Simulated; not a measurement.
# AgNb2, HSE06: a self-consistent calculation at fixed positions

Program: an electronic-structure code (development build), plane waves with its own PAW datasets. The cell is a known structure type with other elements put in, at an estimated volume. It was generated, and needn't be a real material.

## Input

Lengths are in Å, energies in eV and positions fractional. Keys for the starting density, mixing and convergence are left out.

```yaml
crystal:
  lattice:
    - [0.0, 3.301583, 3.301583]
    - [3.301583, 0.0, 3.301583]
    - [3.301583, 3.301583, 0.0]
  atoms:
    - { symbol: Ag, position: [0.0, 0.0, 0.0] }
    - { symbol: Nb, position: [0.25, 0.25, 0.25] }
    - { symbol: Nb, position: [0.75, 0.75, 0.75] }
kpoints:
  mp_grid: { grid: [3, 3, 3], shift: [0, 0, 0] }
magnetization:
  spin_polarized: false
scf:
  occupations: { method: fermi_dirac }
hamiltonian:
  pseudopotentials: { kind: paw }
  xc: hse06
basis:
  ecutwfc: 420
```

## Result

The hybrid ran on the mesh above. Its free energy and density were then corrected to a 5×5×5 mesh, by adding the change that a PBE run showed between the two meshes.

- Free energy: -16698.1397 eV per cell, -5566.0466 eV per atom (its zero depends on the PAW datasets)
- Valence electrons: 45
- k-points at the start of the run: 4
- Spin: not polarised

Electrons near each atom are the smooth valence density's integral over a sphere (radii in Å: Ag 1.40, Nb 1.40). The spheres may overlap, only waves up to 11 Å⁻¹ are summed, and the values aren't ionic charges.

| Atom | Electrons |
|---|---|
| Ag 1 | 18.36 |
| Nb 2 | 10.93 |
| Nb 3 | 10.93 |

Long-wave Fourier components of the smooth valence density, as its integral over the cell times exp(-iG·r), in electrons:

| h k l | d, Å | Re | Im |
|---|---|---|---|
| 0 0 1 | 3.812 | 14.5 | 0.00 |
| 0 1 0 | 3.812 | 14.5 | 0.00 |
| 1 0 0 | 3.812 | 14.5 | 0.00 |
| 1 1 1 | 3.812 | 14.5 | 0.00 |
| 0 1 1 | 3.302 | -1.17 | 0.00 |
| 1 0 1 | 3.302 | -1.17 | 0.00 |
| 1 1 0 | 3.302 | -1.17 | 0.00 |
| 0 1 -1 | 2.335 | 19.6 | 0.00 |
| 1 0 -1 | 2.335 | 19.6 | 0.00 |
| 1 1 2 | 2.335 | 19.6 | 0.00 |
| 1 2 1 | 2.335 | 19.6 | 0.00 |
| 1 -1 0 | 2.335 | 19.6 | 0.00 |
| 2 1 1 | 2.335 | 19.6 | 0.00 |
| 0 1 2 | 1.991 | 8.16 | 0.00 |

This state isn't known to be the ground state.
